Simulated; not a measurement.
# Ca3, r2SCAN: a self-consistent calculation at fixed positions

Program: an electronic-structure code (development build), plane waves with its own PAW datasets. The cell is a crystal's, with a point defect. It was generated, and needn't be a real material.

## Input

Lengths are in Å, energies in eV and positions fractional. Keys for the starting density, mixing and convergence are left out.

```yaml
crystal:
  lattice:
    - [6.000777, 3.603756, -0.136323]
    - [-1.915813, 3.45749, -0.135052]
    - [-0.001032, -0.254007, 6.546307]
  atoms:
    - { symbol: Ca, position: [0.178779, 0.372796, 0.240878] }
    - { symbol: Ca, position: [0.666349, 0.95597, 0.229844] }
    - { symbol: Ca, position: [0.914785, 0.513089, 0.66837] }
kpoints:
  mp_grid: { grid: [3, 5, 3], shift: [0.0, 0.0, 0.5] }
magnetization:
  spin_polarized: false
scf:
  occupations: { method: cold, width: 0.2287 }
  lower_state_search: "off"
hamiltonian:
  pseudopotentials: { kind: paw }
  xc: r2scan
basis:
  ecutwfc: 500
```

## Result

- Free energy: -5463.5633 eV per cell, -1821.1878 eV per atom (its zero depends on the PAW datasets)
- Energy extrapolated to zero smearing: -5463.5589 eV per cell
- Valence electrons: 30
- k-points at the start of the run: 23
- Spin: not polarised

Electrons near each atom are the smooth valence density's integral over a sphere (radii in Å: Ca 1.40). The spheres may overlap, only waves up to 11 Å⁻¹ are summed, and the values aren't ionic charges.

| Atom | Electrons |
|---|---|
| Ca 1 | 8.27 |
| Ca 2 | 8.26 |
| Ca 3 | 8.26 |

Long-wave Fourier components of the smooth valence density, as its integral over the cell times exp(-iG·r), in electrons:

| h k l | d, Å | Re | Im |
|---|---|---|---|
| 1 0 0 | 6.992 | 6.82 | 4.08 |
| 0 0 1 | 6.532 | -2.64 | -9.47 |
| 1 0 -1 | 4.864 | 0.10 | -7.44 |
| 1 0 1 | 4.687 | -6.88 | 4.44 |
| 0 1 0 | 3.944 | -4.78 | -2.37 |
| 2 0 0 | 3.496 | -3.81 | -4.52 |
| 1 1 0 | 3.484 | -15.5 | 3.45 |
| 0 1 -1 | 3.480 | 6.58 | 6.51 |
| 1 -1 0 | 3.388 | -4.29 | 7.87 |
| 0 1 1 | 3.281 | 0.27 | -6.82 |
| 0 0 2 | 3.266 | -14.6 | -7.09 |
| 1 1 -1 | 3.178 | -6.31 | -3.17 |
| 2 0 -1 | 3.131 | 11.8 | -12.1 |
| 1 -1 1 | 3.057 | 15.6 | -1.97 |

This state isn't known to be the ground state.
